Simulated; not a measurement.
# Cr2O2S4Nd2, revPBE +U: a self-consistent calculation at fixed positions

Program: an electronic-structure code (development build), plane waves with its own PAW datasets. The cell is strained, with displaced atoms. It was generated, and needn't be a real material.

## Input

Lengths are in Å, energies in eV and positions fractional. Keys for the starting density, mixing and convergence are left out.

```yaml
crystal:
  lattice:
    - [0.025629, -0.004348, 3.632274]
    - [0.034879, -7.812006, 0.00954]
    - [5.733369, -0.007471, 1.856046]
  symmetry: { detect: false, time_reversal: true }
  atoms:
    - { symbol: Cr, position: [0.52405, 0.510746, 0.994127] }
    - { symbol: Cr, position: [0.059576, 0.995087, 0.995492] }
    - { symbol: O, position: [0.807788, 0.931709, 0.317087] }
    - { symbol: O, position: [0.131554, 0.064442, 0.708864] }
    - { symbol: S, position: [0.536067, 0.787879, 0.93089] }
    - { symbol: S, position: [0.494851, 0.219645, 0.073952] }
    - { symbol: Nd, position: [0.292706, 0.795363, 0.43842] }
    - { symbol: Nd, position: [0.754852, 0.201039, 0.506001] }
    - { symbol: S, position: [0.845024, 0.517599, 0.268205] }
    - { symbol: S, position: [0.160915, 0.471596, 0.742785] }
kpoints:
  mp_grid: { grid: [5, 3, 3], shift: [0.0, 0.0, 0.0] }
magnetization:
  spin_polarized: false
scf:
  occupations: { method: fermi_dirac }
hamiltonian:
  pseudopotentials: { kind: paw }
  xc: revpbe
  hubbard:
    projectors: all-electron-ortho-atomic
    sites:
      - { species: Cr, l: d, u_eff: 1.49 }
      - { species: Nd, l: f, u_eff: 7.34 }
basis:
  ecutwfc: 420
```

## Result

- Free energy: -26191.1203 eV per cell, -2619.1120 eV per atom (its zero depends on the PAW datasets)
- Energy extrapolated to zero smearing: -26190.9132 eV per cell
- Valence electrons: 92
- k-points at the start of the run: 23
- Spin: not polarised

Electrons near each atom are the smooth valence density's integral over a sphere (radii in Å: Cr 1.40, O 0.95, S 1.32, Nd 1.40). The spheres may overlap, only waves up to 11 Å⁻¹ are summed, and the values aren't ionic charges.

| Atom | Electrons |
|---|---|
| Cr 1 | 13.83 |
| Cr 2 | 14.12 |
| O 3 | 5.82 |
| O 4 | 5.75 |
| S 5 | 5.54 |
| S 6 | 5.42 |
| Nd 7 | 11.72 |
| Nd 8 | 11.61 |
| S 9 | 5.45 |
| S 10 | 5.42 |

Eigenvalues of the Hubbard occupation matrices (for one spin):

- Cr 1 3d: 0.41 0.44 0.47 0.58 0.63
- Cr 2 3d: 0.33 0.36 0.39 0.41 0.91
- Nd 7 4f: 0.01 0.01 0.01 0.01 0.01 0.69 0.99
- Nd 8 4f: 0.01 0.01 0.01 0.01 0.01 0.72 0.99

Long-wave Fourier components of the smooth valence density, as its integral over the cell times exp(-iG·r), in electrons:

| h k l | d, Å | Re | Im |
|---|---|---|---|
| 0 1 0 | 7.812 | 9.32 | 1.06 |
| 0 0 1 | 5.720 | 7.70 | -2.77 |
| 0 1 1 | 4.627 | -0.86 | 0.75 |
| 0 1 -1 | 4.603 | -11.9 | 2.01 |
| 0 2 0 | 3.906 | 14.3 | -0.19 |
| 1 0 1 | 3.476 | 3.05 | -1.27 |
| 1 0 0 | 3.448 | -0.30 | -0.35 |
| 0 2 1 | 3.234 | 28.8 | 2.63 |
| 0 2 -1 | 3.218 | 18.0 | -3.57 |
| 1 1 1 | 3.180 | 9.55 | -4.31 |
| 1 -1 1 | 3.171 | 26.1 | -2.92 |
| 1 1 0 | 3.155 | 26.7 | -6.62 |
| 1 -1 0 | 3.154 | 9.37 | -0.84 |
| 0 0 2 | 2.860 | 20.3 | 6.49 |

This state isn't known to be the ground state.
